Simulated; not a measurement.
# F2S2Ho2, r2SCAN: a self-consistent calculation at fixed positions

Program: an electronic-structure code (development build), plane waves with its own PAW datasets. The cell matches entry 1532171 of the Crystallography Open Database, at 1.018 times its volume per atom.

## Input

Lengths are in Å, energies in eV and positions fractional. Keys for the starting density, mixing and convergence are left out.

```yaml
crystal:
  lattice:
    - [3.787468, 0.0, 0.0]
    - [0.0, 3.787468, 0.0]
    - [0.0, 0.0, 6.860259]
  atoms:
    - { symbol: F, position: [0.75, 0.25, 0.0] }
    - { symbol: F, position: [0.25, 0.75, 0.0] }
    - { symbol: S, position: [0.25, 0.25, 0.6448] }
    - { symbol: S, position: [0.75, 0.75, 0.3552] }
    - { symbol: Ho, position: [0.25, 0.25, 0.22861] }
    - { symbol: Ho, position: [0.75, 0.75, 0.77139] }
kpoints:
  mp_grid: { grid: [5, 5, 3], shift: [0.5, 0.5, 0.5] }
magnetization:
  spin_polarized: false
scf:
  occupations: { method: fermi_dirac, width: 0.026 }
  lower_state_search: standard
hamiltonian:
  pseudopotentials: { kind: paw }
  xc: r2scan
basis:
  ecutwfc: 500
```

## Result

- Free energy: -26099.3205 eV per cell, -4349.8867 eV per atom (its zero depends on the PAW datasets)
- Energy extrapolated to zero smearing: -26099.2518 eV per cell
- Valence electrons: 68
- k-points at the start of the run: 38 (the crystal's symmetry wasn't imposed)
- Spin: not polarised

Electrons near each atom are the smooth valence density's integral over a sphere (radii in Å: F 0.96, S 1.32, Ho 1.40). The spheres may overlap, only waves up to 11 Å⁻¹ are summed, and the values aren't ionic charges.

| Atom | Electrons |
|---|---|
| F 1 | 6.76 |
| F 2 | 6.76 |
| S 3 | 5.42 |
| S 4 | 5.42 |
| Ho 5 | 18.77 |
| Ho 6 | 18.77 |

Long-wave Fourier components of the smooth valence density, as its integral over the cell times exp(-iG·r), in electrons:

| h k l | d, Å | Re | Im |
|---|---|---|---|
| 0 0 1 | 6.860 | 12.0 | 0.00 |
| 0 0 2 | 3.430 | -18.2 | 0.00 |
| 0 1 1 | 3.316 | -23.5 | 0.00 |
| 0 1 -1 | 3.316 | 23.5 | 0.00 |
| 1 0 1 | 3.316 | -23.5 | -0.02 |
| 1 0 -1 | 3.316 | 23.5 | 0.02 |
| 1 1 0 | 2.678 | -18.8 | -0.04 |
| 1 -1 0 | 2.678 | 18.8 | 0.04 |
| 0 1 2 | 2.542 | -9.93 | 0.00 |
| 0 1 -2 | 2.542 | 9.93 | 0.00 |
| 1 0 2 | 2.542 | -9.93 | 0.00 |
| 1 0 -2 | 2.542 | 9.93 | 0.00 |
| 1 1 1 | 2.495 | 8.90 | 0.00 |
| 1 1 -1 | 2.495 | 8.90 | 0.00 |

This state isn't known to be the ground state.
